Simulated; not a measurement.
# PbFe2Na3O6, a composed functional: a self-consistent calculation at fixed positions

Program: an electronic-structure code (development build), plane waves with its own PAW datasets. The cell is a known structure type with other elements put in, at an estimated volume. It was generated, and needn't be a real material.

## Input

Lengths are in Å, energies in eV and positions fractional. Keys for the starting density, mixing and convergence are left out.

```yaml
crystal:
  lattice:
    - [2.680535, 4.638787, 0.0]
    - [2.680535, -4.638787, 0.0]
    - [1.792482, 0.0, -5.40729]
  atoms:
    - { symbol: Pb, position: [0.0, 0.0, 0.0] }
    - { symbol: Fe, position: [0.6675, 0.3325, 0.0] }
    - { symbol: Fe, position: [0.3325, 0.6675, 0.0] }
    - { symbol: Na, position: [0.5, 0.5, 0.5] }
    - { symbol: Na, position: [0.8315, 0.1685, 0.5] }
    - { symbol: Na, position: [0.1685, 0.8315, 0.5] }
    - { symbol: O, position: [0.6185, 0.9303, 0.2103] }
    - { symbol: O, position: [0.0697, 0.3815, 0.7897] }
    - { symbol: O, position: [0.3815, 0.0697, 0.7897] }
    - { symbol: O, position: [0.9303, 0.6185, 0.2103] }
    - { symbol: O, position: [0.7499, 0.7499, 0.8031] }
    - { symbol: O, position: [0.2501, 0.2501, 0.1969] }
kpoints:
  mp_grid: { grid: [4, 4, 4], shift: [0.0, 0.0, 0.0] }
magnetization:
  spin_polarized: false
scf:
  occupations: { method: gaussian, width: 0.0481 }
  lower_state_search: "off"
hamiltonian:
  pseudopotentials: { kind: paw }
  xc: { exchange: { rpw86: 0.61, rpbe: 0.39 }, correlation: pbe }
total_charge: 2
basis:
  ecutwfc: 420
```

## Result

- Free energy: -28882.0772 eV per cell, -2406.8398 eV per atom (its zero depends on the PAW datasets)
- Energy extrapolated to zero smearing: -28882.0562 eV per cell
- Valence electrons: 107
- k-points at the start of the run: 24
- Spin: not polarised

Electrons near each atom are the smooth valence density's integral over a sphere (radii in Å: Pb 1.40, Fe 1.40, Na 1.40, O 0.95). The spheres may overlap, only waves up to 11 Å⁻¹ are summed, and the values aren't ionic charges.

| Atom | Electrons |
|---|---|
| Pb 1 | 12.89 |
| Fe 2 | 15.31 |
| Fe 3 | 15.31 |
| Na 4 | 8.42 |
| Na 5 | 8.40 |
| Na 6 | 8.40 |
| O 7 | 5.60 |
| O 8 | 5.60 |
| O 9 | 5.60 |
| O 10 | 5.60 |
| O 11 | 5.61 |
| O 12 | 5.61 |

Long-wave Fourier components of the smooth valence density, as its integral over the cell times exp(-iG·r), in electrons:

| h k l | d, Å | Re | Im |
|---|---|---|---|
| 0 0 1 | 5.407 | 24.2 | 0.00 |
| 1 -1 0 | 4.639 | -1.20 | 0.00 |
| 0 1 0 | 4.462 | -1.53 | 0.00 |
| 1 0 0 | 4.462 | -1.53 | 0.00 |
| 0 1 1 | 4.030 | -1.45 | 0.00 |
| 1 0 1 | 4.030 | -1.45 | 0.00 |
| 1 -1 1 | 3.521 | -2.15 | 0.00 |
| 1 -1 -1 | 3.521 | -2.15 | 0.00 |
| 0 1 -1 | 3.053 | -4.24 | 0.00 |
| 1 0 -1 | 3.053 | -4.24 | 0.00 |
| 0 0 2 | 2.704 | 25.9 | 0.00 |
| 0 1 2 | 2.660 | -5.87 | 0.00 |
| 1 0 2 | 2.660 | -5.87 | 0.00 |
| 1 1 1 | 2.645 | 6.71 | 0.00 |

This state isn't known to be the ground state.
